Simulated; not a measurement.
# CoPt2Cr, PBE: a self-consistent calculation at fixed positions

Program: an electronic-structure code (development build), plane waves with its own PAW datasets. The cell is a known structure type with other elements put in, at an estimated volume, with no exact symmetry. It was generated, and needn't be a real material.

## Input

Lengths are in Å, energies in eV and positions fractional. Keys for the starting density, mixing and convergence are left out.

```yaml
crystal:
  lattice:
    - [3.881664, 0.004833, -0.011128]
    - [0.004833, 3.835126, 0.012715]
    - [-0.010915, 0.012472, 3.794259]
  atoms:
    - { symbol: Co, position: [0.517886, 0.520042, 0.082429], spin: 2.04, spin_axis: [-0.60376, 0.3359, -0.72294] }
    - { symbol: Pt, position: [0.959474, 0.453331, 0.544915] }
    - { symbol: Pt, position: [0.475416, 0.035837, 0.498561] }
    - { symbol: Cr, position: [0.996028, 0.990396, 0.942147], spin: 2.04, spin_axis: [0.94962, -0.23294, -0.20969] }
kpoints:
  mp_grid: { grid: [5, 5, 5], shift: [0.0, 0.5, 0.0] }
magnetization:
  noncollinear: true
  spin_orbit: false
scf:
  occupations: { method: fermi_dirac }
hamiltonian:
  pseudopotentials: { kind: paw }
  xc: pbe
basis:
  ecutwfc: 420
```

## Result

The moments were held by a constraint that the input above leaves out: spin_locking {"lock_directions": true}.

- Free energy: -33549.2499 eV per cell, -8387.3125 eV per atom (its zero depends on the PAW datasets)
- Energy extrapolated to zero smearing: -33549.1592 eV per cell
- Valence electrons: 67
- k-points at the start of the run: 63
- Spin: spinor wavefunctions
- Total spin moment of the cell: about (1.5, -0.1, -1.7) μB

Electrons near each atom are the smooth valence density's integral over a sphere (radii in Å: Co 1.39, Pt 1.40, Cr 1.40). The spheres may overlap, only waves up to 11 Å⁻¹ are summed, and the values aren't ionic charges. The spin moments are the program's own, under a smooth weight round each atom that overlaps its neighbours', so an atom can show some of a neighbour's spin and they needn't add up to the total.

| Atom | Electrons | Spin moment (x, y, z), μB |
|---|---|---|
| Co 1 | 16.80 | -0.81, 0.46, -1.00 |
| Pt 2 | 17.32 | 0.00, 0.02, -0.07 |
| Pt 3 | 17.27 | -0.04, 0.03, -0.09 |
| Cr 4 | 13.59 | 2.18, -0.54, -0.47 |

Long-wave Fourier components of the smooth valence density, as its integral over the cell times exp(-iG·r), in electrons:

| h k l | d, Å | Re | Im |
|---|---|---|---|
| 1 0 0 | 3.882 | -3.42 | 3.14 |
| 0 1 0 | 3.835 | -2.91 | -4.28 |
| 0 0 1 | 3.794 | -3.31 | 0.43 |
| 1 1 0 | 2.732 | 2.09 | -6.55 |
| 1 -1 0 | 2.725 | 1.71 | -3.41 |
| 1 0 -1 | 2.721 | -1.43 | -11.3 |
| 0 1 1 | 2.706 | -1.36 | 12.9 |
| 1 0 1 | 2.705 | -1.67 | 12.2 |
| 0 1 -1 | 2.688 | -3.99 | 0.39 |
| 1 -1 -1 | 2.222 | 30.0 | 6.95 |
| 1 1 1 | 2.217 | 28.8 | -2.43 |
| 1 1 -1 | 2.216 | 29.5 | 5.78 |
| 1 -1 1 | 2.204 | 29.8 | -2.18 |
| 2 0 0 | 1.941 | 26.4 | 3.01 |
